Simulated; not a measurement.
# O3Se2Co2La2, PBE +U: a self-consistent calculation at fixed positions

Program: an electronic-structure code (development build), plane waves with its own PAW datasets. The cell matches entry 4102406 of the Crystallography Open Database, at 1.044 times its volume per atom.

## Input

Lengths are in Å, energies in eV and positions fractional. Keys for the starting density, mixing and convergence are left out.

```yaml
crystal:
  lattice:
    - [-2.06424653, 2.06421609, 9.34254534]
    - [2.06424653, -2.06421609, 9.34254534]
    - [2.06424653, 2.06421609, -9.34254534]
  atoms:
    - { symbol: O, position: [0.25, 0.75, 0.5] }
    - { symbol: O, position: [0.75, 0.25, 0.5] }
    - { symbol: O, position: [0.5, 0.5, 0.0] }
    - { symbol: Se, position: [0.09533, 0.09533, 0.0] }
    - { symbol: Se, position: [0.90467, 0.90467, 0.0] }
    - { symbol: Co, position: [0.0, 0.5, 0.5] }
    - { symbol: Co, position: [0.5, 0.0, 0.5] }
    - { symbol: La, position: [0.6837, 0.6837, 0.0] }
    - { symbol: La, position: [0.3163, 0.3163, 0.0] }
  symmetry: { detect: false, time_reversal: true }
kpoints:
  mp_grid: { grid: [5, 5, 6], shift: [0.5, 0.5, 0.5] }
magnetization:
  spin_polarized: true
scf:
  occupations: { method: fermi_dirac }
  lower_state_search: "off"
hamiltonian:
  pseudopotentials: { kind: paw }
  xc: pbe
  hubbard:
    projectors: all-electron-ortho-atomic
    sites: [{ species: Co, l: d, u: 2.24, j: 0.4 }]
basis:
  ecutwfc: 420
```

## Result

- Free energy: -35401.1097 eV per cell, -3933.4566 eV per atom (its zero depends on the PAW datasets)
- Energy extrapolated to zero smearing: -35401.1072 eV per cell
- Valence electrons: 106
- k-points at the start of the run: 75
- Spin: collinear
- Total spin moment of the cell: about 0.0 μB

Electrons near each atom are the smooth valence density's integral over a sphere (radii in Å: O 0.95, Se 1.40, Co 1.39, La 1.40). The spheres may overlap, only waves up to 11 Å⁻¹ are summed, and the values aren't ionic charges. The spin moments are the program's own, from other spheres that don't overlap.

| Atom | Electrons | Spin moment, μB |
|---|---|---|
| O 1 | 5.68 | 0.00 |
| O 2 | 5.68 | 0.00 |
| O 3 | 5.65 | 0.00 |
| Se 4 | 15.14 | 0.00 |
| Se 5 | 15.14 | 0.00 |
| Co 6 | 16.27 | -2.37 |
| Co 7 | 16.27 | 2.37 |
| La 8 | 8.17 | 0.00 |
| La 9 | 8.17 | 0.00 |

Long-wave Fourier components of the smooth valence density, as its integral over the cell times exp(-iG·r), in electrons:

| h k l | d, Å | Re | Im |
|---|---|---|---|
| 1 1 -1 | 9.342 | 24.9 | 0.00 |
| 2 2 -2 | 4.671 | 24.6 | 0.00 |
| 0 1 0 | 4.031 | 11.2 | 0.00 |
| 1 0 -1 | 4.031 | 11.2 | 0.00 |
| 0 1 -1 | 4.031 | 11.2 | 0.00 |
| 1 0 0 | 4.031 | 11.2 | 0.00 |
| 1 2 -1 | 3.441 | -0.74 | 0.00 |
| 2 1 -2 | 3.441 | -0.74 | 0.00 |
| 1 2 -2 | 3.441 | -0.74 | 0.00 |
| 2 1 -1 | 3.441 | -0.74 | 0.00 |
| 3 3 -3 | 3.114 | 7.37 | 0.00 |
| 0 0 1 | 2.919 | -0.02 | 0.00 |
| 1 -1 0 | 2.919 | -0.02 | 0.00 |
| 0 2 -1 | 2.786 | -8.25 | 0.00 |

This state isn't known to be the ground state.
